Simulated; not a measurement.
# Ag3BO3Ir3LaAs2, PBE: a self-consistent calculation at fixed positions

Program: an electronic-structure code (development build), plane waves with its own PAW datasets. The cell is a stack of two films. It was generated, and needn't be a real material.

## Input

Lengths are in Å, energies in eV and positions fractional. Keys for the starting density, mixing and convergence are left out.

```yaml
crystal:
  lattice:
    - [5.69337, 0.007899, 0.091899]
    - [-2.677475, 4.92497, -0.000402]
    - [0.130376, 0.069106, 8.003351]
  atoms:
    - { symbol: Ag, position: [0.390344, 0.56296, 0.134774] }
    - { symbol: Ag, position: [0.47349, 0.166172, 0.313567] }
    - { symbol: Ag, position: [0.962661, 0.668926, 0.319274] }
    - { symbol: B, position: [0.897494, 0.071616, 0.13012] }
    - { symbol: O, position: [0.73833, 0.213209, 0.11837] }
    - { symbol: O, position: [0.731244, 0.815983, 0.201218] }
    - { symbol: O, position: [0.137295, 0.183118, 0.049995] }
    - { symbol: Ir, position: [0.280653, 0.287415, 0.573831] }
    - { symbol: Ir, position: [0.247772, 0.749561, 0.562458] }
    - { symbol: Ir, position: [0.769715, 0.757427, 0.594919] }
    - { symbol: La, position: [0.767029, 0.243147, 0.805053] }
    - { symbol: As, position: [0.074127, 0.919335, 0.826274] }
    - { symbol: As, position: [0.403395, 0.589994, 0.811717] }
kpoints:
  mp_grid: { grid: [4, 4, 3], shift: [0.5, 0.5, 0.5] }
magnetization:
  spin_polarized: false
scf:
  occupations: { method: fermi_dirac }
  lower_state_search: "off"
hamiltonian:
  pseudopotentials: { kind: paw }
  xc: pbe
basis:
  ecutwfc: 420
```

## Result

- Free energy: -76395.6176 eV per cell, -5876.5860 eV per atom (its zero depends on the PAW datasets)
- Energy extrapolated to zero smearing: -76395.4974 eV per cell
- Valence electrons: 170
- k-points at the start of the run: 24
- Spin: not polarised

Electrons near each atom are the smooth valence density's integral over a sphere (radii in Å: Ag 1.40, B 1.15, O 0.95, Ir 1.40, La 1.40, As 1.40). The spheres may overlap, only waves up to 11 Å⁻¹ are summed, and the values aren't ionic charges.

| Atom | Electrons |
|---|---|
| Ag 1 | 18.44 |
| Ag 2 | 18.18 |
| Ag 3 | 18.25 |
| B 4 | 5.12 |
| O 5 | 5.78 |
| O 6 | 5.91 |
| O 7 | 5.88 |
| Ir 8 | 15.91 |
| Ir 9 | 15.95 |
| Ir 10 | 15.97 |
| La 11 | 8.17 |
| As 12 | 14.11 |
| As 13 | 14.35 |

Long-wave Fourier components of the smooth valence density, as its integral over the cell times exp(-iG·r), in electrons:

| h k l | d, Å | Re | Im |
|---|---|---|---|
| 0 0 1 | 7.999 | -16.1 | -3.09 |
| 1 0 0 | 5.003 | -7.59 | -20.7 |
| 0 1 0 | 4.928 | -9.02 | 20.0 |
| 1 -1 0 | 4.853 | 21.4 | -7.67 |
| 1 0 1 | 4.314 | 7.94 | 14.1 |
| 0 1 1 | 4.229 | -9.59 | -7.51 |
| 1 -1 1 | 4.184 | -9.53 | 37.8 |
| 1 0 -1 | 4.173 | -12.5 | -3.81 |
| 0 1 -1 | 4.164 | 7.16 | -16.7 |
| 1 -1 -1 | 4.115 | 17.5 | 11.8 |
| 0 0 2 | 4.000 | -20.4 | -14.3 |
| 1 0 2 | 3.182 | 0.87 | -1.25 |
| 0 1 2 | 3.132 | 3.40 | 4.49 |
| 1 -1 2 | 3.115 | 37.1 | -6.85 |

This state isn't known to be the ground state.
